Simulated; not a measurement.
# Ca2I2O6, a composed functional: a self-consistent calculation at fixed positions

Program: an electronic-structure code (development build), plane waves with its own PAW datasets. The cell is a known structure type with other elements put in, then strained and with its atoms displaced. It was generated, and needn't be a real material.

## Input

Lengths are in Å, energies in eV and positions fractional. Keys for the starting density, mixing and convergence are left out.

```yaml
crystal:
  lattice:
    - [4.770808, -0.048999, -0.100477]
    - [-1.762229, 5.672362, -0.017076]
    - [-0.163791, -0.110673, 7.293457]
  atoms:
    - { symbol: Ca, position: [0.905756, 0.012663, 0.790095] }
    - { symbol: Ca, position: [0.937369, 0.020397, 0.307929] }
    - { symbol: I, position: [0.564225, 0.28455, 0.060422] }
    - { symbol: I, position: [0.633396, 0.415669, 0.561613] }
    - { symbol: O, position: [0.975711, 0.280829, 0.063897] }
    - { symbol: O, position: [0.905113, 0.262451, 0.521156] }
    - { symbol: O, position: [0.763706, 0.618181, 0.350662] }
    - { symbol: O, position: [0.444493, 0.109498, 0.869898] }
    - { symbol: O, position: [0.44635, 0.112044, 0.241258] }
    - { symbol: O, position: [0.785839, 0.628334, 0.721657] }
kpoints:
  mp_grid: { grid: [4, 3, 3], shift: [0.0, 0.0, 0.0] }
magnetization:
  spin_polarized: false
scf:
  occupations: { method: fermi_dirac, width: 0.1293 }
  lower_state_search: "off"
hamiltonian:
  pseudopotentials: { kind: paw }
  xc: { exchange: { b88: 0.53, pbe: 0.47 }, correlation: lyp }
basis:
  ecutwfc: 420
```

## Result

- Free energy: -22087.0063 eV per cell, -2208.7006 eV per atom (its zero depends on the PAW datasets)
- Energy extrapolated to zero smearing: -22086.8992 eV per cell
- Valence electrons: 90
- k-points at the start of the run: 19
- Spin: not polarised

Electrons near each atom are the smooth valence density's integral over a sphere (radii in Å: Ca 1.40, I 1.40, O 0.95). The spheres may overlap, only waves up to 11 Å⁻¹ are summed, and the values aren't ionic charges.

| Atom | Electrons |
|---|---|
| Ca 1 | 8.48 |
| Ca 2 | 8.63 |
| I 3 | 16.61 |
| I 4 | 16.27 |
| O 5 | 5.67 |
| O 6 | 5.81 |
| O 7 | 5.65 |
| O 8 | 5.91 |
| O 9 | 5.93 |
| O 10 | 5.92 |

Long-wave Fourier components of the smooth valence density, as its integral over the cell times exp(-iG·r), in electrons:

| h k l | d, Å | Re | Im |
|---|---|---|---|
| 0 0 1 | 7.287 | -1.51 | -1.76 |
| 0 1 0 | 5.652 | -0.36 | -33.0 |
| 1 0 0 | 4.537 | -6.27 | 32.2 |
| 0 1 -1 | 4.522 | 18.0 | -6.40 |
| 0 1 1 | 4.413 | 6.72 | -14.2 |
| 1 -1 0 | 4.229 | 7.57 | -24.9 |
| 1 0 -1 | 3.939 | -2.95 | -12.5 |
| 1 0 1 | 3.770 | -11.0 | -9.85 |
| 1 -1 -1 | 3.701 | -7.93 | -2.28 |
| 0 0 2 | 3.643 | 2.65 | -5.74 |
| 1 -1 1 | 3.616 | -7.12 | 2.49 |
| 1 1 0 | 3.103 | 12.4 | -1.20 |
| 0 1 -2 | 3.098 | -4.46 | -34.6 |
| 0 1 2 | 3.028 | -31.0 | -2.48 |

This state isn't known to be the ground state.
